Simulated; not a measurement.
# CsIO3Zr6In2, a composed functional: a self-consistent calculation at fixed positions

Program: an electronic-structure code (development build), plane waves with its own PAW datasets. The cell is a stack of two films. It was generated, and needn't be a real material.

## Input

Lengths are in Å, energies in eV and positions fractional. Keys for the starting density, mixing and convergence are left out.

```yaml
crystal:
  lattice:
    - [4.55838, -0.053977, -0.03296]
    - [0.053485, -4.736346, 0.037857]
    - [-0.10332, -0.118659, 14.228005]
  atoms:
    - { symbol: Cs, position: [0.883004, 0.496561, 0.090553] }
    - { symbol: I, position: [0.421258, 0.983721, 0.25585] }
    - { symbol: O, position: [0.412262, 0.998518, 0.121903] }
    - { symbol: O, position: [0.439193, 0.567613, 0.253751] }
    - { symbol: O, position: [0.99792, 0.004203, 0.247256] }
    - { symbol: Zr, position: [0.689611, 0.879662, 0.607802] }
    - { symbol: Zr, position: [0.731627, 0.902837, 0.903375] }
    - { symbol: Zr, position: [0.690489, 0.375175, 0.449097] }
    - { symbol: Zr, position: [0.676849, 0.386085, 0.753556] }
    - { symbol: Zr, position: [0.226561, 0.890712, 0.480011] }
    - { symbol: Zr, position: [0.196537, 0.877767, 0.740841] }
    - { symbol: In, position: [0.201543, 0.376749, 0.607139] }
    - { symbol: In, position: [0.248875, 0.403995, 0.902185] }
kpoints:
  mp_grid: { grid: [4, 4, 2], shift: [0.5, 0.0, 0.5] }
magnetization:
  spin_polarized: false
scf:
  occupations: { method: gaussian, width: 0.0737 }
  lower_state_search: "off"
hamiltonian:
  pseudopotentials: { kind: paw }
  xc:
    exchange: { pbe: { weight: 1.0, kappa: 1.084, mu: 0.1585 } }
    correlation: { pbe: { weight: 1.0, beta: 0.08 } }
basis:
  ecutwfc: 420
```

## Result

- Free energy: -50686.8669 eV per cell, -3898.9898 eV per atom (its zero depends on the PAW datasets)
- Energy extrapolated to zero smearing: -50686.8499 eV per cell
- Valence electrons: 142
- k-points at the start of the run: 16
- Spin: not polarised

Electrons near each atom are the smooth valence density's integral over a sphere (radii in Å: Cs 1.40, I 1.40, O 0.95, Zr 1.40, In 1.40). The spheres may overlap, only waves up to 11 Å⁻¹ are summed, and the values aren't ionic charges.

| Atom | Electrons |
|---|---|
| Cs 1 | 6.71 |
| I 2 | 15.44 |
| O 3 | 5.60 |
| O 4 | 5.54 |
| O 5 | 5.58 |
| Zr 6 | 10.20 |
| Zr 7 | 9.86 |
| Zr 8 | 9.82 |
| Zr 9 | 10.04 |
| Zr 10 | 10.05 |
| Zr 11 | 10.05 |
| In 12 | 11.68 |
| In 13 | 11.51 |

Long-wave Fourier components of the smooth valence density, as its integral over the cell times exp(-iG·r), in electrons:

| h k l | d, Å | Re | Im |
|---|---|---|---|
| 0 0 1 | 14.225 | -11.1 | 10.0 |
| 0 0 2 | 7.113 | -13.4 | -4.08 |
| 0 0 3 | 4.742 | -12.1 | 22.0 |
| 0 1 0 | 4.735 | 11.6 | 1.21 |
| 1 0 0 | 4.557 | -15.6 | -11.4 |
| 0 1 1 | 4.515 | 0.32 | -14.8 |
| 0 1 -1 | 4.470 | -5.58 | 14.5 |
| 1 0 -1 | 4.359 | 5.77 | -8.39 |
| 1 0 1 | 4.321 | -2.88 | 13.5 |
| 0 1 2 | 3.972 | -10.7 | -7.16 |
| 0 1 -2 | 3.912 | -15.2 | -0.30 |
| 1 0 -2 | 3.863 | 13.5 | 8.57 |
| 1 0 2 | 3.812 | 7.53 | 3.87 |
| 0 0 4 | 3.556 | 9.32 | 9.02 |

This state isn't known to be the ground state.
